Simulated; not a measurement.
# Ti4P4, PBEsol: a self-consistent calculation at fixed positions

Program: an electronic-structure code (development build), plane waves with its own PAW datasets. The cell is strained, with displaced atoms. It was generated, and needn't be a real material.

## Input

Lengths are in Å, energies in eV and positions fractional. Keys for the starting density, mixing and convergence are left out.

```yaml
crystal:
  lattice:
    - [3.642193, -0.015066, -0.002849]
    - [-1.834144, 3.081914, -0.007851]
    - [-0.009529, -0.035825, 11.998536]
  atoms:
    - { symbol: Ti, position: [0.422218, 0.736608, 0.128835] }
    - { symbol: Ti, position: [0.592527, 0.31618, 0.631896] }
    - { symbol: Ti, position: [0.3058, 0.633358, 0.371083] }
    - { symbol: Ti, position: [0.652301, 0.319725, 0.875398] }
    - { symbol: P, position: [0.93637, 0.01899, 0.999274] }
    - { symbol: P, position: [0.011302, 0.010909, 0.502195] }
    - { symbol: P, position: [0.616964, 0.344578, 0.249312] }
    - { symbol: P, position: [0.372123, 0.75557, 0.768063] }
kpoints:
  mp_grid: { grid: [6, 6, 2], shift: [0.5, 0.0, 0.5] }
magnetization:
  spin_polarized: false
scf:
  occupations: { method: gaussian, width: 0.022 }
  lower_state_search: "off"
hamiltonian:
  pseudopotentials: { kind: paw }
  xc: pbesol
basis:
  ecutwfc: 420
```

## Result

- Free energy: -12862.9383 eV per cell, -1607.8673 eV per atom (its zero depends on the PAW datasets)
- Energy extrapolated to zero smearing: -12862.9371 eV per cell
- Valence electrons: 68
- k-points at the start of the run: 36
- Spin: not polarised

Electrons near each atom are the smooth valence density's integral over a sphere (radii in Å: Ti 1.40, P 1.39). The spheres may overlap, only waves up to 11 Å⁻¹ are summed, and the values aren't ionic charges.

| Atom | Electrons |
|---|---|
| Ti 1 | 11.13 |
| Ti 2 | 10.92 |
| Ti 3 | 10.96 |
| Ti 4 | 11.26 |
| P 5 | 4.79 |
| P 6 | 4.66 |
| P 7 | 4.83 |
| P 8 | 4.90 |

Long-wave Fourier components of the smooth valence density, as its integral over the cell times exp(-iG·r), in electrons:

| h k l | d, Å | Re | Im |
|---|---|---|---|
| 0 0 1 | 11.998 | 0.95 | -0.01 |
| 0 0 2 | 5.999 | -1.80 | 0.83 |
| 0 0 3 | 3.999 | -0.23 | 0.45 |
| 1 -1 0 | 3.145 | -9.54 | -0.04 |
| 1 0 0 | 3.122 | -19.0 | 0.26 |
| 0 1 0 | 3.074 | -8.85 | -0.68 |
| 1 -1 1 | 3.044 | 14.6 | 1.61 |
| 1 -1 -1 | 3.041 | -18.3 | 1.70 |
| 1 0 -1 | 3.025 | 10.2 | 5.58 |
| 1 0 1 | 3.018 | -14.0 | 3.87 |
| 0 0 4 | 3.000 | -21.7 | 0.41 |
| 0 1 -1 | 2.982 | -12.7 | 0.41 |
| 0 1 1 | 2.974 | 18.1 | 1.99 |
| 1 -1 2 | 2.788 | 3.75 | -1.89 |

This state isn't known to be the ground state.
